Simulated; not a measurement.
# Pb2Co2, r2SCAN: a self-consistent calculation at fixed positions

Program: an electronic-structure code (development build), plane waves with its own PAW datasets. The cell is a known structure type with other elements put in, then strained and with its atoms displaced. It was generated, and needn't be a real material.

## Input

Lengths are in Å, energies in eV and positions fractional. Keys for the starting density, mixing and convergence are left out.

```yaml
crystal:
  lattice:
    - [3.791121, 0.013981, 0.057805]
    - [-1.883453, 3.506545, -0.047623]
    - [0.080577, -0.030132, 5.406815]
  atoms:
    - { symbol: Pb, position: [0.380047, 0.696012, 0.261366] }
    - { symbol: Pb, position: [0.682054, 0.315962, 0.73781] }
    - { symbol: Co, position: [0.009334, 0.960459, 0.978541] }
    - { symbol: Co, position: [0.945543, 0.003767, 0.470088] }
kpoints:
  mp_grid: { grid: [5, 5, 4], shift: [0.5, 0.0, 0.5] }
magnetization:
  spin_polarized: false
scf:
  occupations: { method: fermi_dirac }
  lower_state_search: "off"
hamiltonian:
  pseudopotentials: { kind: paw }
  xc: r2scan
basis:
  ecutwfc: 500
```

## Result

- Free energy: -34101.7289 eV per cell, -8525.4322 eV per atom (its zero depends on the PAW datasets)
- Energy extrapolated to zero smearing: -34101.6719 eV per cell
- Valence electrons: 62
- k-points at the start of the run: 50
- Spin: not polarised

Electrons near each atom are the smooth valence density's integral over a sphere (radii in Å: Pb 1.40, Co 1.39). The spheres may overlap, only waves up to 11 Å⁻¹ are summed, and the values aren't ionic charges.

| Atom | Electrons |
|---|---|
| Pb 1 | 12.38 |
| Pb 2 | 12.28 |
| Co 3 | 16.75 |
| Co 4 | 17.10 |

Long-wave Fourier components of the smooth valence density, as its integral over the cell times exp(-iG·r), in electrons:

| h k l | d, Å | Re | Im |
|---|---|---|---|
| 0 0 1 | 5.405 | -1.53 | -0.81 |
| 0 1 0 | 3.513 | 20.4 | 3.29 |
| 1 0 0 | 3.346 | 16.4 | 5.64 |
| 1 -1 0 | 3.325 | 16.2 | 2.18 |
| 0 1 -1 | 2.961 | -13.1 | 4.63 |
| 0 1 1 | 2.931 | 13.1 | 2.16 |
| 1 -1 1 | 2.873 | 14.1 | -10.6 |
| 1 0 1 | 2.873 | -9.08 | -3.29 |
| 1 0 -1 | 2.818 | 11.6 | -6.62 |
| 1 -1 -1 | 2.793 | -11.9 | -5.70 |
| 0 0 2 | 2.702 | 9.35 | 7.52 |
| 0 1 -2 | 2.154 | 24.5 | -4.37 |
| 0 1 2 | 2.131 | 20.4 | 8.43 |
| 1 -1 2 | 2.131 | 21.4 | 5.95 |

This state isn't known to be the ground state.
